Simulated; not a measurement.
# Bi4S4Cl4, PBE: a self-consistent calculation at fixed positions

Program: an electronic-structure code (development build), plane waves with its own PAW datasets. The cell is a known structure type with other elements put in, then strained and with its atoms displaced. It was generated, and needn't be a real material.

## Input

Lengths are in Å, energies in eV and positions fractional. Keys for the starting density, mixing and convergence are left out.

```yaml
crystal:
  lattice:
    - [7.876384, 0.030702, -0.128037]
    - [0.037133, 9.451182, -0.052407]
    - [-0.064018, -0.021665, 3.851069]
  atoms:
    - { symbol: Bi, position: [0.144657, 0.13418, 0.244889] }
    - { symbol: Bi, position: [0.859376, 0.86564, 0.751429] }
    - { symbol: Bi, position: [0.638885, 0.369817, 0.262338] }
    - { symbol: Bi, position: [0.367312, 0.62643, 0.746442] }
    - { symbol: S, position: [0.789903, 0.038299, 0.237136] }
    - { symbol: S, position: [0.208904, 0.955378, 0.751898] }
    - { symbol: S, position: [0.295218, 0.448617, 0.269475] }
    - { symbol: S, position: [0.69345, 0.54366, 0.725568] }
    - { symbol: Cl, position: [0.476143, 0.815929, 0.274187] }
    - { symbol: Cl, position: [0.526827, 0.17577, 0.75159] }
    - { symbol: Cl, position: [0.973975, 0.68177, 0.254385] }
    - { symbol: Cl, position: [0.016243, 0.321149, 0.739839] }
kpoints:
  mp_grid: { grid: [3, 2, 5], shift: [0.0, 0.0, 0.0] }
magnetization:
  spin_polarized: false
scf:
  occupations: { method: fermi_dirac }
  lower_state_search: "off"
hamiltonian:
  pseudopotentials: { kind: paw }
  xc: pbe
basis:
  ecutwfc: 420
```

## Result

- Free energy: -57517.7192 eV per cell, -4793.1433 eV per atom (its zero depends on the PAW datasets)
- Energy extrapolated to zero smearing: -57517.7189 eV per cell
- Valence electrons: 112
- k-points at the start of the run: 16
- Spin: not polarised

Electrons near each atom are the smooth valence density's integral over a sphere (radii in Å: Bi 1.40, S 1.32, Cl 1.28). The spheres may overlap, only waves up to 11 Å⁻¹ are summed, and the values aren't ionic charges.

| Atom | Electrons |
|---|---|
| Bi 1 | 12.65 |
| Bi 2 | 12.70 |
| Bi 3 | 12.72 |
| Bi 4 | 12.71 |
| S 5 | 5.32 |
| S 6 | 5.30 |
| S 7 | 5.32 |
| S 8 | 5.39 |
| Cl 9 | 6.22 |
| Cl 10 | 6.21 |
| Cl 11 | 6.23 |
| Cl 12 | 6.21 |

Long-wave Fourier components of the smooth valence density, as its integral over the cell times exp(-iG·r), in electrons:

| h k l | d, Å | Re | Im |
|---|---|---|---|
| 0 1 0 | 9.450 | -0.59 | -0.06 |
| 1 0 0 | 7.873 | -1.48 | 0.53 |
| 1 1 0 | 6.072 | 15.9 | -0.16 |
| 1 -1 0 | 6.027 | 17.8 | -0.09 |
| 0 2 0 | 4.725 | -2.48 | 0.39 |
| 1 2 0 | 4.065 | -22.1 | 0.77 |
| 1 -2 0 | 4.038 | 19.4 | -1.38 |
| 2 0 0 | 3.937 | -1.36 | 0.16 |
| 0 0 1 | 3.849 | -2.32 | 0.07 |
| 2 1 0 | 3.644 | -31.1 | 0.91 |
| 2 -1 0 | 3.624 | 27.8 | -1.13 |
| 0 1 -1 | 3.579 | 16.9 | -0.27 |
| 0 1 1 | 3.551 | -12.9 | -0.44 |
| 1 0 -1 | 3.504 | 1.94 | 0.00 |

This state isn't known to be the ground state.
